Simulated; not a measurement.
# Bi2Er2, PBE: a self-consistent calculation at fixed positions

Program: an electronic-structure code (development build), plane waves with its own PAW datasets. The cell is strained, with displaced atoms. It was generated, and needn't be a real material.

## Input

Lengths are in Å, energies in eV and positions fractional. Keys for the starting density, mixing and convergence are left out.

```yaml
crystal:
  lattice:
    - [-3.080434, -0.001425, 3.060815]
    - [3.085138, -0.001922, 3.06552]
    - [-0.000497, 6.148674, -0.003347]
  atoms:
    - { symbol: Bi, position: [0.013994, 0.997192, 0.025484] }
    - { symbol: Bi, position: [0.499274, 0.487658, 0.49531] }
    - { symbol: Er, position: [0.996864, 0.004258, 0.503435] }
    - { symbol: Er, position: [0.486967, 0.483313, 0.995979] }
kpoints:
  mp_grid: { grid: [4, 4, 3], shift: [0.0, 0.0, 0.5] }
magnetization:
  spin_polarized: false
scf:
  occupations: { method: fermi_dirac }
  lower_state_search: "off"
hamiltonian:
  pseudopotentials: { kind: paw }
  xc: pbe
basis:
  ecutwfc: 420
```

## Result

- Free energy: -48967.9249 eV per cell, -12241.9812 eV per atom (its zero depends on the PAW datasets)
- Energy extrapolated to zero smearing: -48967.3883 eV per cell
- Valence electrons: 74
- k-points at the start of the run: 26
- Spin: not polarised

Electrons near each atom are the smooth valence density's integral over a sphere (radii in Å: Bi 1.40, Er 1.40). The spheres may overlap, only waves up to 11 Å⁻¹ are summed, and the values aren't ionic charges.

| Atom | Electrons |
|---|---|
| Bi 1 | 13.10 |
| Bi 2 | 13.09 |
| Er 3 | 20.04 |
| Er 4 | 20.04 |

Long-wave Fourier components of the smooth valence density, as its integral over the cell times exp(-iG·r), in electrons:

| h k l | d, Å | Re | Im |
|---|---|---|---|
| 0 0 1 | 6.149 | -0.16 | -1.49 |
| 0 1 0 | 4.349 | 0.12 | -2.97 |
| 1 0 0 | 4.343 | 0.02 | -2.10 |
| 0 1 -1 | 3.552 | -13.4 | 0.92 |
| 0 1 1 | 3.549 | -13.3 | -1.64 |
| 1 0 -1 | 3.548 | -13.3 | -1.13 |
| 1 0 1 | 3.546 | -13.5 | -3.67 |
| 1 -1 0 | 3.083 | 45.8 | -1.11 |
| 0 0 2 | 3.074 | 45.3 | -1.97 |
| 1 1 0 | 3.063 | 45.3 | 2.72 |
| 1 -1 1 | 2.756 | -0.24 | -1.89 |
| 1 -1 -1 | 2.756 | 0.04 | -0.46 |
| 1 1 -1 | 2.743 | -0.20 | 2.28 |
| 1 1 1 | 2.741 | -0.44 | 0.85 |

This state isn't known to be the ground state.
